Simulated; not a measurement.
# Pb4As3K, r2SCAN: a self-consistent calculation at fixed positions

Program: an electronic-structure code (development build), plane waves with its own PAW datasets. The cell is a known structure type with other elements put in, at an estimated volume. It was generated, and needn't be a real material.

## Input

Lengths are in Å, energies in eV and positions fractional. Keys for the starting density, mixing and convergence are left out.

```yaml
crystal:
  lattice:
    - [2.334551, 4.043555, 0.0]
    - [-2.334551, 4.043555, 0.0]
    - [0.0, -2.695703, 12.499251]
  atoms:
    - { symbol: Pb, position: [0.08918, 0.08918, 0.26754] }
    - { symbol: Pb, position: [0.91082, 0.91082, 0.73246] }
    - { symbol: Pb, position: [0.30141, 0.30141, 0.90423] }
    - { symbol: Pb, position: [0.69859, 0.69859, 0.09577] }
    - { symbol: As, position: [0.22775, 0.22775, 0.68325] }
    - { symbol: As, position: [0.77225, 0.77225, 0.31675] }
    - { symbol: As, position: [0.0, 0.0, 0.0] }
    - { symbol: K, position: [0.5, 0.5, 0.5] }
kpoints:
  mp_grid: { grid: [5, 5, 2], shift: [0.5, 0.5, 0.0] }
magnetization:
  spin_polarized: false
scf:
  occupations: { method: gaussian, width: 0.0175 }
  lower_state_search: "off"
hamiltonian:
  pseudopotentials: { kind: paw }
  xc: r2scan
basis:
  ecutwfc: 500
```

## Result

- Free energy: -63819.8010 eV per cell, -7977.4751 eV per atom (its zero depends on the PAW datasets)
- Energy extrapolated to zero smearing: -63819.8001 eV per cell
- Valence electrons: 110
- k-points at the start of the run: 18
- Spin: not polarised

Electrons near each atom are the smooth valence density's integral over a sphere (radii in Å: Pb 1.40, As 1.40, K 1.40). The spheres may overlap, only waves up to 11 Å⁻¹ are summed, and the values aren't ionic charges.

| Atom | Electrons |
|---|---|
| Pb 1 | 12.08 |
| Pb 2 | 12.08 |
| Pb 3 | 12.04 |
| Pb 4 | 12.04 |
| As 5 | 14.12 |
| As 6 | 14.12 |
| As 7 | 13.99 |
| K 8 | 7.82 |

Long-wave Fourier components of the smooth valence density, as its integral over the cell times exp(-iG·r), in electrons:

| h k l | d, Å | Re | Im |
|---|---|---|---|
| 0 0 1 | 12.499 | 13.3 | 0.00 |
| 0 0 2 | 6.250 | -11.7 | 0.00 |
| 0 0 3 | 4.166 | 30.4 | 0.00 |
| 0 1 0 | 4.020 | 19.1 | 0.00 |
| 1 0 0 | 4.020 | 19.1 | 0.00 |
| 1 1 -1 | 4.020 | 19.1 | 0.00 |
| 0 1 -1 | 3.953 | -11.6 | 0.00 |
| 1 0 -1 | 3.953 | -11.6 | 0.00 |
| 1 1 0 | 3.953 | -11.6 | 0.00 |
| 0 1 1 | 3.713 | 30.5 | 0.00 |
| 1 0 1 | 3.713 | 30.5 | 0.00 |
| 1 1 -2 | 3.713 | 30.5 | 0.00 |
| 1 1 1 | 3.559 | -14.2 | 0.00 |
| 0 1 -2 | 3.559 | -14.2 | 0.00 |

This state isn't known to be the ground state.
